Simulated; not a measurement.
# Na2Se, r2SCAN: a self-consistent calculation at fixed positions

Program: an electronic-structure code (development build), plane waves with its own PAW datasets. The cell is a known structure type with other elements put in, then strained and with its atoms displaced. It was generated, and needn't be a real material.

## Input

Lengths are in Å, energies in eV and positions fractional. Keys for the starting density, mixing and convergence are left out.

```yaml
crystal:
  lattice:
    - [-0.024209, 3.526251, 3.567579]
    - [3.550869, -0.013589, 3.556958]
    - [3.555495, 3.520255, -0.018214]
  atoms:
    - { symbol: Na, position: [0.249516, 0.268861, 0.218849] }
    - { symbol: Na, position: [0.774372, 0.75194, 0.758255] }
    - { symbol: Se, position: [0.013052, 0.028955, 0.003409] }
kpoints:
  mp_grid: { grid: [5, 5, 5], shift: [0.0, 0.0, 0.5] }
magnetization:
  spin_polarized: false
scf:
  occupations: { method: gaussian, width: 0.1871 }
  lower_state_search: "off"
hamiltonian:
  pseudopotentials: { kind: paw }
  xc: r2scan
basis:
  ecutwfc: 500
```

## Result

- Free energy: -8458.9818 eV per cell, -2819.6606 eV per atom (its zero depends on the PAW datasets)
- Energy extrapolated to zero smearing: -8458.9818 eV per cell
- Valence electrons: 34
- k-points at the start of the run: 63
- Spin: not polarised

Electrons near each atom are the smooth valence density's integral over a sphere (radii in Å: Na 1.40, Se 1.40). The spheres may overlap, only waves up to 11 Å⁻¹ are summed, and the values aren't ionic charges.

| Atom | Electrons |
|---|---|
| Na 1 | 8.22 |
| Na 2 | 8.22 |
| Se 3 | 15.02 |

Long-wave Fourier components of the smooth valence density, as the integral over the cell of the density times exp(-iG·r), in electrons:

| h k l | d, Å | Re | Im |
|---|---|---|---|
| 1 0 0 | 4.121 | 14.2 | -1.16 |
| 0 0 1 | 4.112 | 14.9 | -0.15 |
| 0 1 0 | 4.105 | 12.1 | -2.32 |
| 1 1 1 | 4.084 | 10.3 | -3.53 |
| 1 1 0 | 3.571 | -2.27 | -1.20 |
| 0 1 1 | 3.565 | -2.21 | -2.55 |
| 1 0 1 | 3.530 | -1.80 | -1.21 |
| 1 0 -1 | 2.533 | 21.8 | -2.39 |
| 1 -1 0 | 2.515 | 21.7 | 0.83 |
| 0 1 -1 | 2.513 | 21.4 | -3.18 |
| 1 2 1 | 2.513 | 20.6 | -5.90 |
| 2 1 1 | 2.508 | 20.7 | -5.12 |
| 1 1 2 | 2.502 | 20.8 | -2.81 |
| 1 1 -1 | 2.156 | 6.92 | -1.76 |

This state isn't known to be the ground state.
